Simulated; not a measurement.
# W2Cl8Se2, LDA: a self-consistent calculation at fixed positions

Program: an electronic-structure code (development build), plane waves with its own PAW datasets. The cell is a known structure type with other elements put in, at an estimated volume. It was generated, and needn't be a real material. It carries a charge of +1 e.

## Input

Lengths are in Å, energies in eV and positions fractional. Keys for the starting density, mixing and convergence are left out.

```yaml
crystal:
  lattice:
    - [8.483044, 0.0, 0.0]
    - [-2.261646, 5.818827, 0.0]
    - [-1.752325, -0.144841, 6.873141]
  atoms:
    - { symbol: W, position: [0.7827, 0.1353, 0.2467] }
    - { symbol: W, position: [0.2173, 0.8647, 0.7533] }
    - { symbol: Cl, position: [0.5299, 0.0807, 0.2646] }
    - { symbol: Cl, position: [0.4701, 0.9193, 0.7354] }
    - { symbol: Cl, position: [0.0823, 0.1162, 0.3475] }
    - { symbol: Cl, position: [0.9177, 0.8838, 0.6525] }
    - { symbol: Se, position: [0.7067, 0.3079, 0.9685] }
    - { symbol: Se, position: [0.2933, 0.6921, 0.0315] }
    - { symbol: Cl, position: [0.7135, 0.4502, 0.4478] }
    - { symbol: Cl, position: [0.2865, 0.5498, 0.5522] }
    - { symbol: Cl, position: [0.8963, 0.7507, 0.1564] }
    - { symbol: Cl, position: [0.1037, 0.2493, 0.8436] }
kpoints:
  mp_grid: { grid: [3, 3, 3], shift: [0.5, 0.0, 0.0] }
magnetization:
  spin_polarized: false
scf:
  occupations: { method: fermi_dirac }
  lower_state_search: "off"
hamiltonian:
  pseudopotentials: { kind: paw }
  xc: lda
total_charge: 1
basis:
  ecutwfc: 420
```

## Result

- Free energy: -39378.2908 eV per cell, -3281.5242 eV per atom (its zero depends on the PAW datasets)
- Energy extrapolated to zero smearing: -39378.1724 eV per cell
- Valence electrons: 115
- k-points at the start of the run: 14
- Spin: not polarised

Electrons near each atom are the smooth valence density's integral over a sphere (radii in Å: W 1.40, Cl 1.28, Se 1.40). The spheres may overlap, only waves up to 11 Å⁻¹ are summed, and the values aren't ionic charges.

| Atom | Electrons |
|---|---|
| W 1 | 12.44 |
| W 2 | 12.44 |
| Cl 3 | 6.38 |
| Cl 4 | 6.38 |
| Cl 5 | 6.09 |
| Cl 6 | 6.09 |
| Se 7 | 14.97 |
| Se 8 | 14.97 |
| Cl 9 | 6.02 |
| Cl 10 | 6.02 |
| Cl 11 | 6.00 |
| Cl 12 | 6.00 |

Long-wave Fourier components of the smooth valence density, as the integral over the cell of the density times exp(-iG·r), in electrons:

| h k l | d, Å | Re | Im |
|---|---|---|---|
| 1 0 0 | 7.679 | 2.89 | 0.00 |
| 0 0 1 | 6.873 | 16.4 | 0.00 |
| 1 0 -1 | 5.862 | -28.3 | 0.00 |
| 0 1 0 | 5.817 | 12.3 | 0.00 |
| 1 -1 0 | 5.723 | -29.8 | 0.00 |
| 1 -1 -1 | 4.782 | -29.8 | 0.00 |
| 1 0 1 | 4.605 | 17.0 | 0.00 |
| 0 1 -1 | 4.487 | 8.58 | 0.00 |
| 0 1 1 | 4.395 | -17.5 | 0.00 |
| 1 -1 1 | 4.094 | -13.6 | 0.00 |
| 1 1 0 | 4.001 | 36.3 | 0.00 |
| 2 -1 0 | 3.909 | 39.0 | 0.00 |
| 2 0 0 | 3.840 | -30.5 | 0.00 |
| 2 -1 -1 | 3.790 | 16.6 | 0.00 |

This state isn't known to be the ground state.
